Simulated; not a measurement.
# Pt3Se2Sn2, a composed functional: a self-consistent calculation at fixed positions

Program: an electronic-structure code (development build), plane waves with its own PAW datasets. The cell is a known structure type with other elements put in, at an estimated volume. It was generated, and needn't be a real material.

## Input

Lengths are in Å, energies in eV and positions fractional. Keys for the starting density, mixing and convergence are left out.

```yaml
crystal:
  lattice:
    - [2.857198, 4.948807, 0.0]
    - [-2.857198, 4.948807, 0.0]
    - [0.0, -3.299201, 4.667385]
  atoms:
    - { symbol: Pt, position: [0.0, 0.0, 0.5] }
    - { symbol: Pt, position: [0.5, 0.0, 0.5] }
    - { symbol: Pt, position: [0.0, 0.5, 0.5] }
    - { symbol: Se, position: [0.283, 0.283, 0.849] }
    - { symbol: Se, position: [0.717, 0.717, 0.151] }
    - { symbol: Sn, position: [0.5, 0.5, 0.5] }
    - { symbol: Sn, position: [0.0, 0.0, 0.0] }
kpoints:
  mp_grid: { grid: [2, 2, 2], shift: [0, 0, 0] }
magnetization:
  spin_polarized: false
scf:
  occupations: { method: fermi_dirac }
hamiltonian:
  pseudopotentials: { kind: paw }
  xc: { preset: r2scan0, exx: 0.167 }
basis:
  ecutwfc: 500
```

## Result

The hybrid ran on the mesh above. Its free energy and density were then corrected to a 4×4×4 mesh, by adding the change that an r2SCAN run showed between the two meshes.

- Free energy: -60636.7651 eV per cell, -8662.3950 eV per atom (its zero depends on the PAW datasets)
- Valence electrons: 114
- k-points at the start of the run: 4
- Spin: not polarised

Electrons near each atom are the smooth valence density's integral over a sphere (radii in Å: Pt 1.40, Se 1.40, Sn 1.40). The spheres may overlap, only waves up to 11 Å⁻¹ are summed, and the values aren't ionic charges.

| Atom | Electrons |
|---|---|
| Pt 1 | 17.39 |
| Pt 2 | 17.39 |
| Pt 3 | 17.39 |
| Se 4 | 15.63 |
| Se 5 | 15.63 |
| Sn 6 | 12.22 |
| Sn 7 | 12.17 |

Long-wave Fourier components of the smooth valence density, as its integral over the cell times exp(-iG·r), in electrons:

| h k l | d, Å | Re | Im |
|---|---|---|---|
| 0 0 1 | 4.667 | -27.8 | 0.00 |
| 1 1 -1 | 4.666 | 8.98 | 0.00 |
| 0 1 0 | 4.666 | 8.98 | 0.00 |
| 1 0 0 | 4.666 | 8.98 | 0.00 |
| 0 1 -1 | 4.041 | -16.6 | 0.00 |
| 1 1 0 | 4.041 | -16.6 | 0.00 |
| 1 0 -1 | 4.041 | -16.6 | 0.00 |
| 0 1 1 | 2.858 | 19.3 | 0.00 |
| 1 1 -2 | 2.858 | 19.3 | 0.00 |
| 1 0 1 | 2.858 | 19.3 | 0.00 |
| 1 2 -1 | 2.857 | 26.1 | 0.00 |
| 1 -1 0 | 2.857 | 26.1 | 0.00 |
| 2 1 -1 | 2.857 | 26.1 | 0.00 |
| 1 1 1 | 2.437 | -7.70 | 0.00 |

This state isn't known to be the ground state.
